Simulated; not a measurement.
# Se4Be4, PBE: a self-consistent calculation at fixed positions

Program: an electronic-structure code (development build), plane waves with its own PAW datasets. The cell is a known structure type with other elements put in, then strained and with its atoms displaced. It was generated, and needn't be a real material.

## Input

Lengths are in Å, energies in eV and positions fractional. Keys for the starting density, mixing and convergence are left out.

```yaml
crystal:
  lattice:
    - [4.961464, 0.083215, -0.003039]
    - [0.083215, 5.238598, -0.074131]
    - [-0.003039, -0.074131, 5.126697]
  atoms:
    - { symbol: Se, position: [0.144838, 0.120645, 0.130772] }
    - { symbol: Se, position: [0.359328, 0.860934, 0.628307] }
    - { symbol: Se, position: [0.665509, 0.360868, 0.856879] }
    - { symbol: Se, position: [0.832998, 0.658073, 0.355089] }
    - { symbol: Be, position: [0.842481, 0.83197, 0.859768] }
    - { symbol: Be, position: [0.642936, 0.144382, 0.309981] }
    - { symbol: Be, position: [0.349684, 0.7033, 0.147467] }
    - { symbol: Be, position: [0.165294, 0.335117, 0.676703] }
kpoints:
  mp_grid: { grid: [4, 4, 4], shift: [0.5, 0.0, 0.0] }
magnetization:
  spin_polarized: false
scf:
  occupations: { method: fermi_dirac }
  lower_state_search: "off"
hamiltonian:
  pseudopotentials: { kind: paw }
  xc: pbe
basis:
  ecutwfc: 420
```

## Result

- Free energy: -22243.5103 eV per cell, -2780.4388 eV per atom (its zero depends on the PAW datasets)
- Energy extrapolated to zero smearing: -22243.4839 eV per cell
- Valence electrons: 72
- k-points at the start of the run: 32
- Spin: not polarised

Electrons near each atom are the smooth valence density's integral over a sphere (radii in Å: Se 1.40, Be 1.31). The spheres may overlap, only waves up to 11 Å⁻¹ are summed, and the values aren't ionic charges.

| Atom | Electrons |
|---|---|
| Se 1 | 15.04 |
| Se 2 | 14.99 |
| Se 3 | 14.96 |
| Se 4 | 14.94 |
| Be 5 | 1.35 |
| Be 6 | 1.33 |
| Be 7 | 1.43 |
| Be 8 | 1.29 |

Long-wave Fourier components of the smooth valence density, as its integral over the cell times exp(-iG·r), in electrons:

| h k l | d, Å | Re | Im |
|---|---|---|---|
| 0 1 0 | 5.235 | 2.92 | 2.32 |
| 0 0 1 | 5.125 | 0.50 | -0.33 |
| 1 0 0 | 4.960 | -0.58 | 2.21 |
| 0 1 -1 | 3.716 | -2.73 | -21.0 |
| 1 1 0 | 3.660 | 0.74 | -25.7 |
| 0 1 1 | 3.611 | 2.54 | -24.8 |
| 1 0 -1 | 3.565 | 2.84 | 19.2 |
| 1 0 1 | 3.563 | 2.86 | -18.9 |
| 1 -1 0 | 3.543 | 1.20 | -22.8 |
| 1 1 -1 | 3.008 | 10.8 | -19.0 |
| 1 1 1 | 2.950 | 12.0 | 17.4 |
| 1 -1 1 | 2.941 | 8.75 | -22.6 |
| 1 -1 -1 | 2.889 | 10.2 | 19.5 |
| 0 2 0 | 2.617 | -7.50 | 0.61 |

This state isn't known to be the ground state.
